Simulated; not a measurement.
# Br4Cu2Ag2S2, B3LYP: a self-consistent calculation at fixed positions

Program: an electronic-structure code (development build), plane waves with its own PAW datasets. The cell is a known structure type with other elements put in, at an estimated volume. It was generated, and needn't be a real material.

## Input

Lengths are in Å, energies in eV and positions fractional. Keys for the starting density, mixing and convergence are left out.

```yaml
crystal:
  lattice:
    - [3.816401, 0.0, 0.0]
    - [1.908201, -6.589083, 0.0]
    - [0.0, 0.0, -8.480465]
  atoms:
    - { symbol: Br, position: [0.34378, 0.31244, 0.43785] }
    - { symbol: Br, position: [0.65622, 0.68756, 0.93785] }
    - { symbol: Br, position: [0.65622, 0.68756, 0.56215] }
    - { symbol: Br, position: [0.34378, 0.31244, 0.06215] }
    - { symbol: Cu, position: [0.29152, 0.41696, 0.75] }
    - { symbol: Cu, position: [0.70848, 0.58304, 0.25] }
    - { symbol: Ag, position: [0.0, 0.0, 0.5] }
    - { symbol: Ag, position: [0.0, 0.0, 0.0] }
    - { symbol: S, position: [0.91903, 0.16194, 0.75] }
    - { symbol: S, position: [0.08097, 0.83806, 0.25] }
kpoints:
  mp_grid: { grid: [3, 2, 1], shift: [0, 0, 0] }
magnetization:
  spin_polarized: false
scf:
  occupations: { method: fermi_dirac }
hamiltonian:
  pseudopotentials: { kind: paw }
  xc: b3lyp
basis:
  ecutwfc: 420
```

## Result

The hybrid ran on the mesh above. Its free energy and density were then corrected to a 5×3×2 mesh, by adding the change that a BLYP run showed between the two meshes.

- Free energy: -41460.7150 eV per cell, -4146.0715 eV per atom (its zero depends on the PAW datasets)
- Valence electrons: 116
- k-points at the start of the run: 4
- Spin: not polarised

Electrons near each atom are the smooth valence density's integral over a sphere (radii in Å: Br 1.40, Cu 1.40, Ag 1.40, S 1.32). The spheres may overlap, only waves up to 11 Å⁻¹ are summed, and the values aren't ionic charges.

| Atom | Electrons |
|---|---|
| Br 1 | 6.04 |
| Br 2 | 6.04 |
| Br 3 | 6.04 |
| Br 4 | 6.04 |
| Cu 5 | 18.11 |
| Cu 6 | 18.11 |
| Ag 7 | 18.08 |
| Ag 8 | 18.08 |
| S 9 | 5.30 |
| S 10 | 5.30 |

Long-wave Fourier components of the smooth valence density, as its integral over the cell times exp(-iG·r), in electrons:

| h k l | d, Å | Re | Im |
|---|---|---|---|
| 0 1 0 | 6.589 | 0.05 | 0.00 |
| 0 1 1 | 5.203 | 17.5 | 0.00 |
| 0 1 -1 | 5.203 | -17.5 | 0.00 |
| 0 0 2 | 4.240 | 2.51 | 0.00 |
| 1 0 0 | 3.666 | 17.7 | 0.00 |
| 1 1 0 | 3.666 | 17.7 | 0.00 |
| 0 1 2 | 3.566 | 47.4 | 0.00 |
| 0 1 -2 | 3.566 | 47.4 | 0.00 |
| 1 0 1 | 3.365 | 22.1 | 0.00 |
| 1 0 -1 | 3.365 | -22.1 | 0.00 |
| 1 1 1 | 3.365 | -22.1 | 0.00 |
| 1 1 -1 | 3.365 | 22.1 | 0.00 |
| 0 2 0 | 3.295 | 29.7 | 0.00 |
| 0 2 1 | 3.071 | -17.6 | 0.00 |

This state isn't known to be the ground state.
